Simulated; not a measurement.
# Sb2Be4Na2Br4, a composed functional: a self-consistent calculation at fixed positions

Program: an electronic-structure code (development build), plane waves with its own PAW datasets. The cell is a stack of two films. It was generated, and needn't be a real material.

## Input

Lengths are in Å, energies in eV and positions fractional. Keys for the starting density, mixing and convergence are left out.

```yaml
crystal:
  lattice:
    - [6.930996, -0.002317, 0.012801]
    - [-0.014119, 8.691346, 0.013089]
    - [0.011039, 0.009015, 5.968208]
  atoms:
    - { symbol: Sb, position: [0.338054, 0.303777, 0.202474] }
    - { symbol: Sb, position: [0.002728, 0.797036, 0.200903] }
    - { symbol: Be, position: [0.333531, 0.795527, 0.198671] }
    - { symbol: Be, position: [0.011139, 0.292783, 0.204661] }
    - { symbol: Na, position: [0.683498, 0.042219, 0.192861] }
    - { symbol: Na, position: [0.666026, 0.542764, 0.210885] }
    - { symbol: Br, position: [0.353626, 0.24295, 0.839908] }
    - { symbol: Br, position: [0.789731, 0.026186, 0.824991] }
    - { symbol: Br, position: [0.831822, 0.496595, 0.855775] }
    - { symbol: Br, position: [0.322795, 0.769811, 0.796192] }
    - { symbol: Be, position: [0.307617, 0.769473, 0.486809] }
    - { symbol: Be, position: [0.478127, 0.009995, 0.72276] }
kpoints:
  mp_grid: { grid: [3, 2, 3], shift: [0.5, 0.0, 0.0] }
magnetization:
  spin_polarized: false
scf:
  occupations: { method: fermi_dirac }
  lower_state_search: "off"
hamiltonian:
  pseudopotentials: { kind: paw }
  xc: { exchange: r2scan, correlation: pbe }
basis:
  ecutwfc: 500
```

## Result

- Free energy: -27512.9372 eV per cell, -2292.7448 eV per atom (its zero depends on the PAW datasets)
- Energy extrapolated to zero smearing: -27512.8385 eV per cell
- Valence electrons: 84
- k-points at the start of the run: 10
- Spin: not polarised

Electrons near each atom are the smooth valence density's integral over a sphere (radii in Å: Sb 1.40, Be 1.31, Na 1.40, Br 1.40). The spheres may overlap, only waves up to 11 Å⁻¹ are summed, and the values aren't ionic charges.

| Atom | Electrons |
|---|---|
| Sb 1 | 13.39 |
| Sb 2 | 13.09 |
| Be 3 | 1.94 |
| Be 4 | 1.35 |
| Na 5 | 8.44 |
| Na 6 | 8.35 |
| Br 7 | 6.37 |
| Br 8 | 6.18 |
| Br 9 | 6.09 |
| Br 10 | 6.31 |
| Be 11 | 2.38 |
| Be 12 | 1.50 |

Long-wave Fourier components of the smooth valence density, as its integral over the cell times exp(-iG·r), in electrons:

| h k l | d, Å | Re | Im |
|---|---|---|---|
| 0 1 0 | 8.691 | 2.23 | 0.73 |
| 1 0 0 | 6.931 | -4.02 | 1.18 |
| 0 0 1 | 5.968 | 22.1 | -22.1 |
| 1 -1 0 | 5.424 | 9.04 | -13.6 |
| 1 1 0 | 5.414 | -2.98 | 19.1 |
| 0 1 1 | 4.927 | 0.55 | -0.21 |
| 0 1 -1 | 4.913 | -1.32 | -5.74 |
| 1 0 1 | 4.531 | 2.01 | 2.12 |
| 1 0 -1 | 4.514 | -1.29 | 4.73 |
| 0 2 0 | 4.346 | -7.14 | 6.46 |
| 1 1 1 | 4.019 | 13.4 | 8.31 |
| 1 -1 1 | 4.016 | -6.72 | -20.4 |
| 1 -1 -1 | 4.012 | 14.4 | 11.4 |
| 1 1 -1 | 4.000 | -18.9 | 5.02 |

This state isn't known to be the ground state.
